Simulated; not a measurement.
# Zn2Pb2Ba2Cu, PBE: a self-consistent calculation at fixed positions

Program: an electronic-structure code (development build), plane waves with its own PAW datasets. The cell is a crystal's, with a point defect. It was generated, and needn't be a real material.

## Input

Lengths are in Å, energies in eV and positions fractional. Keys for the starting density, mixing and convergence are left out.

```yaml
crystal:
  lattice:
    - [4.96845, -0.103105, 0.039006]
    - [-2.573516, 4.448192, -0.058102]
    - [0.078987, -0.090255, 10.361507]
  atoms:
    - { symbol: Zn, position: [0.287594, 0.660239, 0.745178] }
    - { symbol: Zn, position: [0.689706, 0.322524, 0.240158] }
    - { symbol: Pb, position: [0.342467, 0.691421, 0.243943] }
    - { symbol: Pb, position: [0.669489, 0.322756, 0.763545] }
    - { symbol: Ba, position: [0.012537, 0.993379, 0.01707] }
    - { symbol: Ba, position: [0.009984, 0.010269, 0.508141] }
    - { symbol: Cu, position: [0.7157, 0.359126, 0.539342] }
kpoints:
  mp_grid: { grid: [4, 4, 2], shift: [0.0, 0.5, 0.5] }
magnetization:
  spin_polarized: false
scf:
  occupations: { method: fermi_dirac }
  lower_state_search: "off"
hamiltonian:
  pseudopotentials: { kind: paw }
  xc: pbe
basis:
  ecutwfc: 420
```

## Result

- Free energy: -48975.8211 eV per cell, -6996.5459 eV per atom (its zero depends on the PAW datasets)
- Energy extrapolated to zero smearing: -48975.7683 eV per cell
- Valence electrons: 91
- k-points at the start of the run: 16
- Spin: not polarised

Electrons near each atom are the smooth valence density's integral over a sphere (radii in Å: Zn 1.40, Pb 1.40, Ba 1.40, Cu 1.40). The spheres may overlap, only waves up to 11 Å⁻¹ are summed, and the values aren't ionic charges.

| Atom | Electrons |
|---|---|
| Zn 1 | 11.05 |
| Zn 2 | 11.07 |
| Pb 3 | 12.05 |
| Pb 4 | 12.21 |
| Ba 5 | 7.32 |
| Ba 6 | 7.39 |
| Cu 7 | 18.60 |

Long-wave Fourier components of the smooth valence density, as its integral over the cell times exp(-iG·r), in electrons:

| h k l | d, Å | Re | Im |
|---|---|---|---|
| 0 0 1 | 10.359 | -16.1 | 3.98 |
| 0 0 2 | 5.180 | -14.7 | -11.1 |
| 1 -1 0 | 4.400 | -24.5 | -14.1 |
| 0 1 0 | 4.393 | -17.1 | -13.2 |
| 1 0 0 | 4.249 | -8.92 | 15.3 |
| 1 -1 1 | 4.082 | 13.6 | 7.86 |
| 0 1 -1 | 4.070 | 5.33 | 16.1 |
| 0 1 1 | 4.020 | 13.3 | 7.08 |
| 1 -1 -1 | 4.019 | 4.08 | 13.5 |
| 1 0 1 | 3.937 | 0.62 | -13.3 |
| 1 0 -1 | 3.925 | 4.45 | -14.9 |
| 0 0 3 | 3.453 | -15.7 | 9.75 |
| 1 -1 2 | 3.390 | 17.1 | -6.99 |
| 0 1 -2 | 3.379 | 19.2 | -14.1 |

This state isn't known to be the ground state.
